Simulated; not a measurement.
# Ni4B4P3C3, PBE: a self-consistent calculation at fixed positions

Program: an electronic-structure code (development build), plane waves with its own PAW datasets. The cell is a slab in vacuum. It was generated, and needn't be a real material.

## Input

Lengths are in Å, energies in eV and positions fractional. Keys for the starting density, mixing and convergence are left out.

```yaml
crystal:
  lattice:
    - [3.399698, 0.0, 0.0]
    - [1.685019, 12.710442, 0.0]
    - [0.0, 0.0, 16.213289]
  atoms:
    - { symbol: Ni, position: [0.626652, 0.79415, 0.058393] }
    - { symbol: Ni, position: [0.109477, 0.798935, 0.176282] }
    - { symbol: Ni, position: [0.376825, 0.207572, 0.020947] }
    - { symbol: Ni, position: [0.892569, 0.20694, 0.120277] }
    - { symbol: B, position: [0.091003, 0.730584, 0.073185] }
    - { symbol: B, position: [0.823475, 0.291805, 0.000504] }
    - { symbol: B, position: [0.574598, 0.897886, 0.157218] }
    - { symbol: B, position: [0.41658, 0.123642, 0.127178] }
    - { symbol: P, position: [0.997513, 0.998352, 0.033848] }
    - { symbol: C, position: [0.205795, 0.598274, 0.074369] }
    - { symbol: C, position: [0.812588, 0.418506, 0.21023] }
    - { symbol: C, position: [0.50895, 0.011053, 0.139481] }
    - { symbol: P, position: [0.294026, 0.416998, 0.092292] }
    - { symbol: P, position: [0.764371, 0.604584, 0.185216] }
kpoints:
  mp_grid: { grid: [5, 2, 1], shift: [0.0, 0.0, 0.0] }
magnetization:
  spin_polarized: false
scf:
  occupations: { method: fermi_dirac }
  lower_state_search: "off"
hamiltonian:
  pseudopotentials: { kind: paw }
  xc: pbe
basis:
  ecutwfc: 420
```

## Result

- Free energy: -26981.5641 eV per cell, -1927.2546 eV per atom (its zero depends on the PAW datasets)
- Energy extrapolated to zero smearing: -26981.4564 eV per cell
- Valence electrons: 111
- k-points at the start of the run: 6
- Spin: not polarised

Electrons near each atom are the smooth valence density's integral over a sphere (radii in Å: Ni 1.38, B 1.15, P 1.39, C 1.06). The spheres may overlap, only waves up to 11 Å⁻¹ are summed, and the values aren't ionic charges.

| Atom | Electrons |
|---|---|
| Ni 1 | 17.99 |
| Ni 2 | 17.71 |
| Ni 3 | 17.89 |
| Ni 4 | 17.80 |
| B 5 | 3.46 |
| B 6 | 2.42 |
| B 7 | 3.14 |
| B 8 | 3.37 |
| P 9 | 3.90 |
| C 10 | 3.36 |
| C 11 | 3.02 |
| C 12 | 4.04 |
| P 13 | 3.91 |
| P 14 | 3.96 |

Long-wave Fourier components of the smooth valence density, as its integral over the cell times exp(-iG·r), in electrons:

| h k l | d, Å | Re | Im |
|---|---|---|---|
| 0 0 1 | 16.213 | 81.9 | -59.3 |
| 0 1 0 | 12.710 | 17.0 | 0.15 |
| 0 1 1 | 10.003 | 23.5 | -13.1 |
| 0 1 -1 | 10.003 | 6.25 | 1.34 |
| 0 0 2 | 8.107 | 24.2 | -71.4 |
| 0 1 2 | 6.835 | 13.5 | -27.6 |
| 0 1 -2 | 6.835 | 2.51 | -3.19 |
| 0 2 0 | 6.355 | -47.2 | 0.76 |
| 0 2 1 | 5.917 | -34.0 | 18.6 |
| 0 2 -1 | 5.917 | -42.4 | -24.7 |
| 0 0 3 | 5.404 | -11.1 | -41.7 |
| 0 2 2 | 5.002 | -17.5 | 21.3 |
| 0 2 -2 | 5.002 | -19.0 | -38.3 |
| 0 1 3 | 4.973 | -5.82 | -24.7 |

This state isn't known to be the ground state.
